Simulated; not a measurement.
# H8Cl2N4Nb, a composed functional: a self-consistent calculation at fixed positions

Program: an electronic-structure code (development build), plane waves with its own PAW datasets. The cell is a known structure type with other elements put in, then strained and with its atoms displaced. It was generated, and needn't be a real material.

## Input

Lengths are in Å, energies in eV and positions fractional. Keys for the starting density, mixing and convergence are left out.

```yaml
crystal:
  lattice:
    - [4.54885, 4.016234, 0.042106]
    - [4.559091, -4.027858, -0.001857]
    - [1.102472, -0.023518, -4.031154]
  atoms:
    - { symbol: H, position: [0.32514, 0.999873, 0.463174] }
    - { symbol: H, position: [0.996187, 0.679218, 0.538021] }
    - { symbol: H, position: [0.680352, 0.999939, 0.532986] }
    - { symbol: H, position: [0.996726, 0.321006, 0.461732] }
    - { symbol: Cl, position: [0.285871, 0.286887, 0.001342] }
    - { symbol: Cl, position: [0.713421, 0.714214, 0.999402] }
    - { symbol: "N", position: [0.240065, 0.855986, 0.61341] }
    - { symbol: "N", position: [0.145037, 0.762103, 0.382007] }
    - { symbol: "N", position: [0.751353, 0.143623, 0.373691] }
    - { symbol: "N", position: [0.850555, 0.238185, 0.627006] }
    - { symbol: H, position: [0.377482, 0.741622, 0.681422] }
    - { symbol: H, position: [0.266236, 0.611632, 0.321426] }
    - { symbol: H, position: [0.617867, 0.271003, 0.320022] }
    - { symbol: H, position: [0.732084, 0.379255, 0.66755] }
    - { symbol: Nb, position: [0.99695, 0.005935, 0.000754] }
kpoints:
  mp_grid: { grid: [3, 3, 5], shift: [0.0, 0.0, 0.0] }
magnetization:
  spin_polarized: false
scf:
  occupations: { method: cold, width: 0.0933 }
  lower_state_search: "off"
hamiltonian:
  pseudopotentials: { kind: paw }
  xc: { exchange: { slater: 0.71, rpw86: 0.29 }, correlation: lda }
basis:
  ecutwfc: 420
```

## Result

- Free energy: -8278.1485 eV per cell, -551.8766 eV per atom (its zero depends on the PAW datasets)
- Energy extrapolated to zero smearing: -8278.1508 eV per cell
- Valence electrons: 55
- k-points at the start of the run: 23
- Spin: not polarised

Electrons near each atom are the smooth valence density's integral over a sphere (radii in Å: H 0.66, Cl 1.28, N 1.02, Nb 1.40). The spheres may overlap, only waves up to 11 Å⁻¹ are summed, and the values aren't ionic charges.

| Atom | Electrons |
|---|---|
| H 1 | 0.83 |
| H 2 | 0.79 |
| H 3 | 0.87 |
| H 4 | 0.79 |
| Cl 5 | 6.20 |
| Cl 6 | 6.20 |
| N 7 | 5.42 |
| N 8 | 5.34 |
| N 9 | 5.33 |
| N 10 | 5.30 |
| H 11 | 0.88 |
| H 12 | 0.76 |
| H 13 | 0.86 |
| H 14 | 0.87 |
| Nb 15 | 11.50 |

Long-wave Fourier components of the smooth valence density, as its integral over the cell times exp(-iG·r), in electrons:

| h k l | d, Å | Re | Im |
|---|---|---|---|
| 1 0 0 | 5.937 | 13.4 | 0.34 |
| 0 1 0 | 5.935 | 13.9 | -0.44 |
| 1 1 0 | 4.398 | 14.7 | 0.12 |
| 0 0 1 | 4.036 | 3.21 | -0.17 |
| 1 -1 0 | 4.022 | 3.40 | 0.31 |
| 0 1 1 | 3.664 | 2.61 | -0.68 |
| 1 0 1 | 3.632 | 2.82 | 0.51 |
| 1 1 1 | 3.453 | -1.41 | -0.19 |
| 1 0 -1 | 3.105 | 1.75 | 0.17 |
| 0 1 -1 | 3.085 | 1.30 | -0.39 |
| 2 0 0 | 2.969 | -8.52 | -0.09 |
| 0 2 0 | 2.967 | -8.15 | -0.38 |
| 1 -1 -1 | 2.865 | 21.5 | 0.79 |
| 1 -1 1 | 2.833 | 21.0 | 0.75 |

This state isn't known to be the ground state.
